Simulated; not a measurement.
# NaGdS2, PBE: a self-consistent calculation at fixed positions

Program: an electronic-structure code (development build), plane waves with its own PAW datasets. The cell is strained, with displaced atoms. It was generated, and needn't be a real material.

## Input

Lengths are in Å, energies in eV and positions fractional. Keys for the starting density, mixing and convergence are left out.

```yaml
crystal:
  lattice:
    - [2.019414, 3.557178, 0.035426]
    - [-1.970936, 3.529189, -0.062955]
    - [-1.824688, 1.140826, 6.548224]
  atoms:
    - { symbol: Na, position: [0.973375, 0.020212, 0.005322] }
    - { symbol: Gd, position: [0.425722, 0.026942, 0.46202] }
    - { symbol: S, position: [0.328591, 0.531313, 0.698774] }
    - { symbol: S, position: [0.715741, 0.499922, 0.258676] }
kpoints:
  mp_grid: { grid: [5, 5, 3], shift: [0.0, 0.5, 0.5] }
magnetization:
  spin_polarized: false
scf:
  occupations: { method: fermi_dirac }
  lower_state_search: "off"
hamiltonian:
  pseudopotentials: { kind: paw }
  xc: pbe
basis:
  ecutwfc: 420
```

## Result

- Free energy: -12622.0588 eV per cell, -3155.5147 eV per atom (its zero depends on the PAW datasets)
- Energy extrapolated to zero smearing: -12621.6518 eV per cell
- Valence electrons: 39
- k-points at the start of the run: 38
- Spin: not polarised

Electrons near each atom are the smooth valence density's integral over a sphere (radii in Å: Na 1.40, Gd 1.40, S 1.32). The spheres may overlap, only waves up to 11 Å⁻¹ are summed, and the values aren't ionic charges.

| Atom | Electrons |
|---|---|
| Na 1 | 8.26 |
| Gd 2 | 15.97 |
| S 3 | 5.39 |
| S 4 | 5.44 |

Long-wave Fourier components of the smooth valence density, as its integral over the cell times exp(-iG·r), in electrons:

| h k l | d, Å | Re | Im |
|---|---|---|---|
| 0 0 1 | 6.596 | -8.93 | -4.20 |
| 1 1 0 | 3.493 | -1.32 | -3.92 |
| 1 0 0 | 3.466 | -5.88 | -3.79 |
| 0 1 1 | 3.375 | -4.03 | -1.88 |
| 1 1 1 | 3.327 | 10.6 | 6.54 |
| 0 1 0 | 3.309 | 11.8 | -2.15 |
| 0 0 2 | 3.298 | 11.4 | 3.23 |
| 1 0 -1 | 3.256 | 12.6 | 5.37 |
| 1 0 1 | 2.909 | 19.4 | 7.51 |
| 1 1 -1 | 2.892 | 20.4 | -0.38 |
| 0 1 2 | 2.772 | 20.0 | 2.48 |
| 0 1 -1 | 2.665 | -1.16 | 2.85 |
| 1 1 2 | 2.629 | -0.64 | -6.74 |
| 1 0 -2 | 2.571 | -0.68 | 0.46 |

This state isn't known to be the ground state.
